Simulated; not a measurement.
# Cs2O4H6, a composed functional: a self-consistent calculation at fixed positions

Program: an electronic-structure code (development build), plane waves with its own PAW datasets. The cell is strained, with displaced atoms. It was generated, and needn't be a real material.

## Input

Lengths are in Å, energies in eV and positions fractional. Keys for the starting density, mixing and convergence are left out.

```yaml
crystal:
  lattice:
    - [-0.011413, 4.26118, 0.019027]
    - [4.395493, -0.011413, -0.149105]
    - [2.455223, 2.091299, -7.936362]
  atoms:
    - { symbol: Cs, position: [0.900074, 0.124487, 0.755862] }
    - { symbol: Cs, position: [0.139666, 0.862572, 0.255908] }
    - { symbol: O, position: [0.735467, 0.455425, 0.088389] }
    - { symbol: O, position: [0.437243, 0.697916, 0.596175] }
    - { symbol: O, position: [0.266419, 0.522272, 0.924481] }
    - { symbol: O, position: [0.546731, 0.3163, 0.387517] }
    - { symbol: H, position: [0.60948, 0.341937, 0.257159] }
    - { symbol: H, position: [0.377923, 0.626358, 0.758224] }
    - { symbol: H, position: [0.477919, 0.488941, 0.98642] }
    - { symbol: H, position: [0.461025, 0.030836, 0.516937] }
    - { symbol: H, position: [0.989231, 0.4777, 0.0207] }
    - { symbol: H, position: [0.49871, 0.516035, 0.495055] }
kpoints:
  mp_grid: { grid: [5, 4, 3], shift: [0.5, 0.0, 0.5] }
magnetization:
  spin_polarized: false
scf:
  occupations: { method: methfessel_paxton, width: 0.0652 }
  lower_state_search: "off"
hamiltonian:
  pseudopotentials: { kind: paw }
  xc:
    exchange: { pbe: { weight: 1.0, kappa: 0.785, mu: 0.1328 } }
    correlation: { pbe: { weight: 1.0, beta: 0.0759 } }
basis:
  ecutwfc: 420
```

## Result

- Free energy: -13497.0600 eV per cell, -1124.7550 eV per atom (its zero depends on the PAW datasets)
- Energy extrapolated to zero smearing: -13497.0600 eV per cell
- Valence electrons: 48
- k-points at the start of the run: 31
- Spin: not polarised

Electrons near each atom are the smooth valence density's integral over a sphere (radii in Å: Cs 1.40, O 0.95, H 0.66). The spheres may overlap, only waves up to 11 Å⁻¹ are summed, and the values aren't ionic charges.

| Atom | Electrons |
|---|---|
| Cs 1 | 6.69 |
| Cs 2 | 6.70 |
| O 3 | 5.79 |
| O 4 | 5.66 |
| O 5 | 5.81 |
| O 6 | 5.77 |
| H 7 | 0.95 |
| H 8 | 0.68 |
| H 9 | 0.75 |
| H 10 | 0.58 |
| H 11 | 0.97 |
| H 12 | 0.57 |

Long-wave Fourier components of the smooth valence density, as its integral over the cell times exp(-iG·r), in electrons:

| h k l | d, Å | Re | Im |
|---|---|---|---|
| 0 0 1 | 7.858 | 0.99 | -0.93 |
| 0 1 1 | 4.302 | -8.18 | -0.33 |
| 0 1 0 | 4.155 | -9.73 | -0.55 |
| 1 0 0 | 4.121 | -6.15 | -1.54 |
| 1 0 1 | 4.104 | 9.91 | 1.86 |
| 0 0 2 | 3.929 | 0.16 | 0.46 |
| 0 1 2 | 3.481 | -4.52 | 0.46 |
| 1 0 -1 | 3.319 | 4.77 | -0.38 |
| 1 0 2 | 3.292 | -2.92 | -0.83 |
| 0 1 -1 | 3.258 | -4.33 | -2.00 |
| 1 -1 0 | 3.064 | -0.81 | 0.00 |
| 1 1 1 | 3.050 | -1.87 | -0.06 |
| 1 -1 -1 | 2.908 | 15.2 | -0.50 |
| 1 1 2 | 2.883 | -17.2 | 0.65 |

This state isn't known to be the ground state.
